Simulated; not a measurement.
# Pt4Hg2Se5S, a composed functional: a self-consistent calculation at fixed positions

Program: an electronic-structure code (development build), plane waves with its own PAW datasets. The cell is a crystal's, with a point defect. It was generated, and needn't be a real material.

## Input

Lengths are in Å, energies in eV and positions fractional. Keys for the starting density, mixing and convergence are left out.

```yaml
crystal:
  lattice:
    - [7.447776, -0.018972, -0.000986]
    - [-0.018972, 7.441654, 0.026699]
    - [-0.00071, 0.019242, 5.361687]
  atoms:
    - { symbol: Pt, position: [0.992364, 0.999166, 0.998685] }
    - { symbol: Pt, position: [0.506497, 0.995386, 0.009685] }
    - { symbol: Pt, position: [0.000169, 0.498933, 0.014659] }
    - { symbol: Pt, position: [0.493785, 0.498454, 0.002532] }
    - { symbol: Hg, position: [0.332312, 0.663424, 0.359817] }
    - { symbol: Hg, position: [0.67167, 0.334565, 0.651742] }
    - { symbol: Se, position: [0.818492, 0.172619, 0.252378] }
    - { symbol: S, position: [0.827593, 0.640333, 0.255875] }
    - { symbol: Se, position: [0.368557, 0.183235, 0.243959] }
    - { symbol: Se, position: [0.185832, 0.820075, 0.744503] }
    - { symbol: Se, position: [0.643314, 0.818184, 0.758803] }
    - { symbol: Se, position: [0.186392, 0.361882, 0.757101] }
kpoints:
  mp_grid: { grid: [3, 3, 4], shift: [0.0, 0.5, 0.0] }
magnetization:
  spin_polarized: false
scf:
  occupations: { method: fermi_dirac, width: 0.0272 }
  lower_state_search: "off"
hamiltonian:
  pseudopotentials: { kind: paw }
  xc: { exchange: { rpw86: 0.15, rpbe: 0.85 }, correlation: pbe }
basis:
  ecutwfc: 420
```

## Result

- Free energy: -106159.9005 eV per cell, -8846.6584 eV per atom (its zero depends on the PAW datasets)
- Energy extrapolated to zero smearing: -106159.8886 eV per cell
- Valence electrons: 198
- k-points at the start of the run: 19
- Spin: not polarised

Electrons near each atom are the smooth valence density's integral over a sphere (radii in Å: Pt 1.40, Hg 1.40, Se 1.40, S 1.32). The spheres may overlap, only waves up to 11 Å⁻¹ are summed, and the values aren't ionic charges.

| Atom | Electrons |
|---|---|
| Pt 1 | 16.88 |
| Pt 2 | 17.33 |
| Pt 3 | 17.20 |
| Pt 4 | 16.76 |
| Hg 5 | 18.55 |
| Hg 6 | 18.52 |
| Se 7 | 14.98 |
| S 8 | 5.35 |
| Se 9 | 15.18 |
| Se 10 | 14.91 |
| Se 11 | 15.15 |
| Se 12 | 15.04 |

Long-wave Fourier components of the smooth valence density, as its integral over the cell times exp(-iG·r), in electrons:

| h k l | d, Å | Re | Im |
|---|---|---|---|
| 1 0 0 | 7.448 | -16.7 | -7.46 |
| 0 1 0 | 7.441 | -6.23 | -6.84 |
| 0 0 1 | 5.362 | 41.1 | 7.57 |
| 1 -1 0 | 5.278 | -14.8 | 10.9 |
| 1 1 0 | 5.251 | 17.1 | 6.01 |
| 0 1 1 | 4.365 | -2.79 | -6.82 |
| 1 0 -1 | 4.352 | 10.5 | -2.32 |
| 1 0 1 | 4.351 | 6.05 | 4.54 |
| 0 1 -1 | 4.335 | 22.2 | 4.65 |
| 1 -1 -1 | 3.771 | 7.26 | -3.30 |
| 1 1 1 | 3.761 | -15.3 | -4.36 |
| 1 -1 1 | 3.751 | 12.6 | 7.35 |
| 1 1 -1 | 3.742 | -24.0 | 7.61 |
| 2 0 0 | 3.724 | 5.02 | -3.60 |

This state isn't known to be the ground state.
